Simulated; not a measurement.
# LiAg2In, a composed functional: a self-consistent calculation at fixed positions

Program: an electronic-structure code (development build), plane waves with its own PAW datasets. The cell is a crystal's, with a point defect. It was generated, and needn't be a real material.

## Input

Lengths are in Å, energies in eV and positions fractional. Keys for the starting density, mixing and convergence are left out.

```yaml
crystal:
  lattice:
    - [0.013265, 3.25005, 3.26206]
    - [3.262124, 0.004971, 3.270354]
    - [3.270895, 3.267115, -0.0038]
  atoms:
    - { symbol: Li, position: [0.256187, 0.200526, 0.275502] }
    - { symbol: Ag, position: [0.765474, 0.715205, 0.759463] }
    - { symbol: In, position: [0.029709, 0.997824, 0.962013] }
    - { symbol: Ag, position: [0.526627, 0.503855, 0.471557] }
kpoints:
  mp_grid: { grid: [5, 5, 5], shift: [0.5, 0.5, 0.5] }
magnetization:
  spin_polarized: false
scf:
  occupations: { method: fermi_dirac }
  lower_state_search: "off"
hamiltonian:
  pseudopotentials: { kind: paw }
  xc: { exchange: r2scan, correlation: pbe }
basis:
  ecutwfc: 500
```

## Result

- Free energy: -21024.3307 eV per cell, -5256.0827 eV per atom (its zero depends on the PAW datasets)
- Energy extrapolated to zero smearing: -21024.3068 eV per cell
- Valence electrons: 54
- k-points at the start of the run: 63
- Spin: not polarised

Electrons near each atom are the smooth valence density's integral over a sphere (radii in Å: Li 1.40, Ag 1.40, In 1.40). The spheres may overlap, only waves up to 11 Å⁻¹ are summed, and the values aren't ionic charges.

| Atom | Electrons |
|---|---|
| Li 1 | 2.81 |
| Ag 2 | 18.21 |
| In 3 | 11.51 |
| Ag 4 | 18.11 |

Long-wave Fourier components of the smooth valence density, as the integral over the cell of the density times exp(-iG·r), in electrons:

| h k l | d, Å | Re | Im |
|---|---|---|---|
| 0 0 1 | 3.777 | -5.06 | 12.0 |
| 1 1 1 | 3.771 | -4.91 | -11.6 |
| 0 1 0 | 3.764 | -8.05 | 12.7 |
| 1 0 0 | 3.751 | -4.17 | 13.1 |
| 1 1 0 | 3.268 | 5.99 | -6.14 |
| 0 1 1 | 3.260 | 5.95 | 1.67 |
| 1 0 1 | 3.256 | 6.36 | 3.07 |
| 1 1 2 | 2.312 | 26.9 | 3.31 |
| 0 1 -1 | 2.311 | 26.3 | 0.16 |
| 1 2 1 | 2.310 | 26.7 | 3.49 |
| 1 0 -1 | 2.306 | 26.1 | -5.92 |
| 2 1 1 | 2.302 | 26.9 | -2.71 |
| 1 -1 0 | 2.296 | 26.3 | -6.16 |
| 1 1 -1 | 1.972 | -4.25 | 7.81 |

This state isn't known to be the ground state.
